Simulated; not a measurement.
# Sb4Y2, r2SCAN: a self-consistent calculation at fixed positions

Program: an electronic-structure code (development build), plane waves with its own PAW datasets. The cell is a known structure type with other elements put in, then strained and with its atoms displaced. It was generated, and needn't be a real material.

## Input

Lengths are in Å, energies in eV and positions fractional. Keys for the starting density, mixing and convergence are left out.

```yaml
crystal:
  lattice:
    - [0.051765, 4.204283, 4.189588]
    - [4.310291, 0.00013, 4.241222]
    - [4.27572, 4.221347, 0.0347]
  atoms:
    - { symbol: Sb, position: [0.610528, 0.631079, 0.624938] }
    - { symbol: Sb, position: [0.131751, 0.632103, 0.615292] }
    - { symbol: Sb, position: [0.632298, 0.610467, 0.134525] }
    - { symbol: Sb, position: [0.632085, 0.12058, 0.637551] }
    - { symbol: "Y", position: [0.017919, 0.01273, 0.983978] }
    - { symbol: "Y", position: [0.250214, 0.267022, 0.246456] }
kpoints:
  mp_grid: { grid: [4, 4, 4], shift: [0.0, 0.5, 0.5] }
magnetization:
  spin_polarized: false
scf:
  occupations: { method: fermi_dirac }
  lower_state_search: "off"
hamiltonian:
  pseudopotentials: { kind: paw }
  xc: r2scan
basis:
  ecutwfc: 500
```

## Result

- Free energy: -33716.1400 eV per cell, -5619.3567 eV per atom (its zero depends on the PAW datasets)
- Energy extrapolated to zero smearing: -33716.0675 eV per cell
- Valence electrons: 82
- k-points at the start of the run: 32
- Spin: not polarised

Electrons near each atom are the smooth valence density's integral over a sphere (radii in Å: Sb 1.40, Y 1.40). The spheres may overlap, only waves up to 11 Å⁻¹ are summed, and the values aren't ionic charges.

| Atom | Electrons |
|---|---|
| Sb 1 | 13.24 |
| Sb 2 | 13.25 |
| Sb 3 | 13.24 |
| Sb 4 | 13.23 |
| Y 5 | 8.80 |
| Y 6 | 8.80 |

Long-wave Fourier components of the smooth valence density, as its integral over the cell times exp(-iG·r), in electrons:

| h k l | d, Å | Re | Im |
|---|---|---|---|
| 0 1 0 | 4.912 | -9.72 | 8.56 |
| 1 1 1 | 4.912 | -9.96 | -8.18 |
| 0 0 1 | 4.859 | -9.22 | 9.46 |
| 1 0 0 | 4.833 | -9.39 | 7.72 |
| 0 1 1 | 4.266 | -0.01 | 0.76 |
| 1 0 1 | 4.213 | 0.61 | -0.18 |
| 1 1 0 | 4.197 | 2.15 | -0.62 |
| 1 2 1 | 3.023 | 10.2 | -1.38 |
| 1 1 2 | 3.004 | 10.2 | -1.32 |
| 1 -1 0 | 2.991 | 10.1 | 0.93 |
| 0 1 -1 | 2.979 | 10.1 | -5.18 |
| 2 1 1 | 2.967 | 9.98 | -3.93 |
| 1 0 -1 | 2.962 | 9.97 | 0.67 |
| 1 2 2 | 2.582 | 13.9 | -16.0 |

This state isn't known to be the ground state.
